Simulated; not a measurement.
# C3Mo2Ho2, PBE +U: a self-consistent calculation at fixed positions

Program: an electronic-structure code (development build), plane waves with its own PAW datasets. The cell is strained, with displaced atoms. It was generated, and needn't be a real material.

## Input

Lengths are in Å, energies in eV and positions fractional. Keys for the starting density, mixing and convergence are left out.

```yaml
crystal:
  lattice:
    - [-0.087018, 3.297271, -0.005093]
    - [5.936205, -1.80085, 0.037078]
    - [2.083441, -0.046552, -5.309285]
  atoms:
    - { symbol: C, position: [0.729783, 0.503102, 0.73041] }
    - { symbol: C, position: [0.250761, 0.515052, 0.26786] }
    - { symbol: C, position: [0.996395, 0.006311, 0.004576] }
    - { symbol: Mo, position: [0.147267, 0.303171, 0.670805], spin: 2.0 }
    - { symbol: Mo, position: [0.860431, 0.694393, 0.327348], spin: 2.0 }
    - { symbol: Ho, position: [0.397274, 0.780968, 0.836913], spin: 4.0 }
    - { symbol: Ho, position: [0.611895, 0.230842, 0.17384], spin: 4.0 }
kpoints:
  mp_grid: { grid: [6, 4, 4], shift: [0.0, 0.0, 0.5] }
magnetization:
  spin_polarized: true
scf:
  occupations: { method: fermi_dirac, width: 0.1451 }
hamiltonian:
  pseudopotentials: { kind: paw }
  xc: pbe
  hubbard:
    projectors: atomic
    sites:
      - { species: Ho, l: f, u_eff: 2.94 }
      - { species: Mo, l: d, u_eff: 0.5 }
basis:
  ecutwfc: 420
```

## Result

- Free energy: -33303.5888 eV per cell, -4757.6555 eV per atom (its zero depends on the PAW datasets)
- Energy extrapolated to zero smearing: -33303.4710 eV per cell
- Valence electrons: 82
- k-points at the start of the run: 48
- Spin: collinear
- Total spin moment of the cell: about 7.9 μB

Electrons near each atom are the smooth valence density's integral over a sphere (radii in Å: C 1.06, Mo 1.40, Ho 1.40). The spheres may overlap, only waves up to 11 Å⁻¹ are summed, and the values aren't ionic charges. The spin moments are the program's own, from other spheres that don't overlap.

| Atom | Electrons | Spin moment, μB |
|---|---|---|
| C 1 | 3.89 | -0.01 |
| C 2 | 3.98 | -0.01 |
| C 3 | 3.86 | -0.02 |
| Mo 4 | 12.97 | -0.02 |
| Mo 5 | 13.07 | -0.02 |
| Ho 6 | 18.98 | 3.93 |
| Ho 7 | 18.96 | 3.94 |

Long-wave Fourier components of the smooth valence density, as the integral over the cell of the density times exp(-iG·r), in electrons:

| h k l | d, Å | Re | Im |
|---|---|---|---|
| 0 1 0 | 5.493 | -5.52 | -0.01 |
| 0 0 1 | 5.321 | 9.37 | -0.75 |
| 0 1 1 | 4.775 | -1.08 | 1.93 |
| 0 1 -1 | 3.278 | 18.4 | -0.17 |
| 1 -1 0 | 3.199 | -9.26 | -0.29 |
| 1 0 0 | 3.113 | -9.38 | 0.40 |
| 0 2 1 | 2.903 | -20.6 | 1.85 |
| 1 -1 -1 | 2.875 | 10.9 | -0.32 |
| 0 1 2 | 2.826 | -25.6 | 1.89 |
| 1 0 1 | 2.818 | 7.69 | -0.68 |
| 0 2 0 | 2.747 | -28.2 | 0.93 |
| 0 0 2 | 2.661 | -22.0 | 0.62 |
| 1 -1 1 | 2.626 | -30.2 | 1.52 |
| 1 0 -1 | 2.572 | -28.9 | 0.61 |

This state isn't known to be the ground state. An open f shell has many self-consistent states, and a run often ends in a higher one.
